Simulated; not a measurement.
# Ni6MnO8, a composed functional: a self-consistent calculation at fixed positions

Program: an electronic-structure code (development build), plane waves with its own PAW datasets. The cell matches entry 9013975 of the Crystallography Open Database, at 0.982 times its volume per atom.

## Input

Lengths are in Å, energies in eV and positions fractional. Keys for the starting density, mixing and convergence are left out.

```yaml
crystal:
  lattice:
    - [0.0, 4.13473386, 4.13473386]
    - [4.13473386, 0.0, 4.13473386]
    - [4.13473386, 4.13473386, 0.0]
  atoms:
    - { symbol: Ni, position: [0.5, 0.0, 0.0], spin: 2.0 }
    - { symbol: Ni, position: [0.5, 0.0, 0.5], spin: -2.0 }
    - { symbol: Ni, position: [0.0, 0.5, 0.5], spin: 2.0 }
    - { symbol: Ni, position: [0.0, 0.5, 0.0], spin: -2.0 }
    - { symbol: Ni, position: [0.5, 0.5, 0.0], spin: 2.0 }
    - { symbol: Ni, position: [0.0, 0.0, 0.5], spin: -2.0 }
    - { symbol: Mn, position: [0.0, 0.0, 0.0], spin: 4.5 }
    - { symbol: O, position: [0.25, 0.25, 0.25] }
    - { symbol: O, position: [0.75, 0.75, 0.75] }
    - { symbol: O, position: [0.769, 0.231, 0.231] }
    - { symbol: O, position: [0.231, 0.769, 0.231] }
    - { symbol: O, position: [0.231, 0.769, 0.769] }
    - { symbol: O, position: [0.769, 0.231, 0.769] }
    - { symbol: O, position: [0.231, 0.231, 0.769] }
    - { symbol: O, position: [0.769, 0.769, 0.231] }
kpoints:
  mp_grid: { grid: [4, 4, 4], shift: [0.0, 0.0, 0.0] }
magnetization:
  spin_polarized: true
scf:
  occupations: { method: gaussian, width: 0.1101 }
hamiltonian:
  pseudopotentials: { kind: paw }
  xc:
    exchange: { pbe: { weight: 1.0, kappa: 0.699, mu: 0.2449 } }
    correlation: { lda: 1.0 }
basis:
  ecutwfc: 420
```

## Result

- Free energy: -43809.4713 eV per cell, -2920.6314 eV per atom (its zero depends on the PAW datasets)
- Energy extrapolated to zero smearing: -43809.4713 eV per cell
- Valence electrons: 171
- k-points at the start of the run: 36 (the crystal's symmetry wasn't imposed)
- Spin: collinear
- Total spin moment of the cell: about 3.0 μB

Electrons near each atom are the smooth valence density's integral over a sphere (radii in Å: Ni 1.38, Mn 1.40, O 0.95). The spheres may overlap, only waves up to 11 Å⁻¹ are summed, and the values aren't ionic charges. The spin moments are the program's own, from other spheres that don't overlap.

| Atom | Electrons | Spin moment, μB |
|---|---|---|
| Ni 1 | 17.77 | 1.36 |
| Ni 2 | 17.77 | -1.32 |
| Ni 3 | 17.77 | -1.32 |
| Ni 4 | 17.77 | 1.36 |
| Ni 5 | 17.77 | -1.32 |
| Ni 6 | 17.77 | 1.36 |
| Mn 7 | 15.96 | 2.40 |
| O 8 | 5.74 | 0.01 |
| O 9 | 5.74 | 0.01 |
| O 10 | 5.74 | 0.01 |
| O 11 | 5.74 | 0.01 |
| O 12 | 5.74 | 0.01 |
| O 13 | 5.74 | 0.01 |
| O 14 | 5.74 | 0.01 |
| O 15 | 5.74 | 0.01 |

Long-wave Fourier components of the smooth valence density, as its integral over the cell times exp(-iG·r), in electrons:

| h k l | d, Å | Re | Im |
|---|---|---|---|
| 0 0 1 | 4.774 | 16.3 | 0.00 |
| 0 1 0 | 4.774 | 16.3 | 0.00 |
| 1 0 0 | 4.774 | 16.3 | 0.00 |
| 1 1 1 | 4.774 | 16.3 | 0.00 |
| 0 1 1 | 4.135 | -18.1 | 0.00 |
| 1 0 1 | 4.135 | -18.1 | 0.00 |
| 1 1 0 | 4.135 | -18.1 | 0.00 |
| 0 1 -1 | 2.924 | -16.1 | 0.00 |
| 1 0 -1 | 2.924 | -16.1 | 0.00 |
| 1 1 2 | 2.924 | -16.1 | 0.00 |
| 1 2 1 | 2.924 | -16.1 | 0.00 |
| 1 -1 0 | 2.924 | -16.1 | 0.00 |
| 2 1 1 | 2.924 | -16.1 | 0.00 |
| 0 1 2 | 2.493 | 8.21 | 0.00 |

This state isn't known to be the ground state.
